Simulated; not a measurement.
# CeC2, BLYP: a self-consistent calculation at fixed positions

Program: an electronic-structure code (development build), plane waves with its own PAW datasets. The cell is disordered. It was generated, and needn't be a real material.

## Input

Lengths are in Å, energies in eV and positions fractional. Keys for the starting density, mixing and convergence are left out.

```yaml
crystal:
  lattice:
    - [4.013971, -0.140745, 0.44833]
    - [-0.292839, 3.143199, 0.221987]
    - [-0.503719, 0.471963, 3.897874]
  atoms:
    - { symbol: Ce, position: [0.318131, 0.529851, 0.403159] }
    - { symbol: C, position: [0.014957, 0.8746, 0.84165] }
    - { symbol: C, position: [0.720722, 0.374651, 0.943776] }
kpoints:
  mp_grid: { grid: [5, 6, 5], shift: [0.5, 0.0, 0.5] }
magnetization:
  spin_polarized: false
scf:
  occupations: { method: fermi_dirac, width: 0.0908 }
  lower_state_search: "off"
hamiltonian:
  pseudopotentials: { kind: paw }
  xc: blyp
basis:
  ecutwfc: 420
```

## Result

- Free energy: -7095.4244 eV per cell, -2365.1415 eV per atom (its zero depends on the PAW datasets)
- Energy extrapolated to zero smearing: -7095.3677 eV per cell
- Valence electrons: 20
- k-points at the start of the run: 76
- Spin: not polarised

Electrons near each atom are the smooth valence density's integral over a sphere (radii in Å: Ce 1.40, C 1.06). The spheres may overlap, only waves up to 11 Å⁻¹ are summed, and the values aren't ionic charges.

| Atom | Electrons |
|---|---|
| Ce 1 | 9.38 |
| C 2 | 3.47 |
| C 3 | 3.43 |

Long-wave Fourier components of the smooth valence density, as its integral over the cell times exp(-iG·r), in electrons:

| h k l | d, Å | Re | Im |
|---|---|---|---|
| 1 0 0 | 4.013 | -0.40 | -3.56 |
| 0 0 1 | 3.879 | -1.02 | -0.25 |
| 0 1 0 | 3.080 | -4.65 | 0.82 |
| 1 0 1 | 2.792 | -0.51 | 7.37 |
| 1 0 -1 | 2.786 | 4.58 | 2.25 |
| 0 1 1 | 2.685 | 2.08 | 1.70 |
| 1 -1 0 | 2.594 | 0.97 | 0.12 |
| 1 -1 -1 | 2.343 | -3.93 | -4.38 |
| 1 1 0 | 2.316 | 4.26 | 2.26 |
| 0 1 -1 | 2.208 | 1.67 | -2.53 |
| 1 1 1 | 2.135 | 1.18 | -0.93 |
| 1 -1 1 | 2.008 | 1.44 | -2.44 |
| 2 0 0 | 2.006 | -0.96 | 0.34 |
| 0 0 2 | 1.940 | 0.77 | 2.68 |

This state isn't known to be the ground state.
